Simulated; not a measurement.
# Cu2S2, PBE: a self-consistent calculation at fixed positions

Program: an electronic-structure code (development build), plane waves with its own PAW datasets. The cell is a known structure type with other elements put in, at an estimated volume. It was generated, and needn't be a real material.

## Input

Lengths are in Å, energies in eV and positions fractional. Keys for the starting density, mixing and convergence are left out.

```yaml
crystal:
  lattice:
    - [3.69524831, 0.0, 0.0]
    - [0.0, 3.69524831, 0.0]
    - [0.0, 0.0, 5.05126951]
  atoms:
    - { symbol: Cu, position: [0.75, 0.25, 0.0], spin: 1, spin_axis: [1.0, 0.0, 0.0] }
    - { symbol: Cu, position: [0.25, 0.75, 0.0], spin: 1, spin_axis: [1.0, 0.0, 0.0] }
    - { symbol: S, position: [0.25, 0.25, 0.2523] }
    - { symbol: S, position: [0.75, 0.75, 0.7477] }
kpoints:
  mp_grid: { grid: [5, 5, 4], shift: [0.5, 0.5, 0.5] }
magnetization:
  noncollinear: true
  spin_orbit: false
  spin_spiral: { q: [0.2, 0.0, 0.0] }
scf:
  occupations: { method: fermi_dirac }
hamiltonian:
  pseudopotentials: { kind: paw }
  xc: pbe
basis:
  ecutwfc: 420
```

## Result

- Free energy: -15054.6000 eV per cell, -3763.6500 eV per atom (its zero depends on the PAW datasets)
- Energy extrapolated to zero smearing: -15054.5416 eV per cell
- Valence electrons: 50
- k-points at the start of the run: 18
- Spin: spinor wavefunctions, with every site's spin moment under 0.01 μB

Electrons near each atom are the smooth valence density's integral over a sphere (radii in Å: Cu 1.40, S 1.32). The spheres may overlap, only waves up to 11 Å⁻¹ are summed, and the values aren't ionic charges.

| Atom | Electrons |
|---|---|
| Cu 1 | 19.11 |
| Cu 2 | 19.11 |
| S 3 | 5.46 |
| S 4 | 5.46 |

Long-wave Fourier components of the smooth valence density, as the integral over the cell of the density times exp(-iG·r), in electrons:

| h k l | d, Å | Re | Im |
|---|---|---|---|
| 0 0 1 | 5.051 | 33.9 | 0.00 |
| 0 1 1 | 2.982 | -5.12 | 0.00 |
| 0 1 -1 | 2.982 | 5.12 | 0.00 |
| 1 0 1 | 2.982 | -5.11 | 0.00 |
| 1 0 -1 | 2.982 | 5.11 | 0.00 |
| 1 1 0 | 2.613 | 23.1 | 0.00 |
| 1 -1 0 | 2.613 | -23.1 | 0.00 |
| 0 0 2 | 2.526 | 23.0 | 0.00 |
| 1 1 1 | 2.321 | 25.3 | 0.00 |
| 1 1 -1 | 2.321 | 25.3 | 0.00 |
| 1 -1 1 | 2.321 | -25.3 | 0.00 |
| 1 -1 -1 | 2.321 | -25.3 | 0.00 |
| 0 1 2 | 2.085 | -0.06 | 0.00 |
| 0 1 -2 | 2.085 | 0.06 | 0.00 |

This state isn't known to be the ground state.
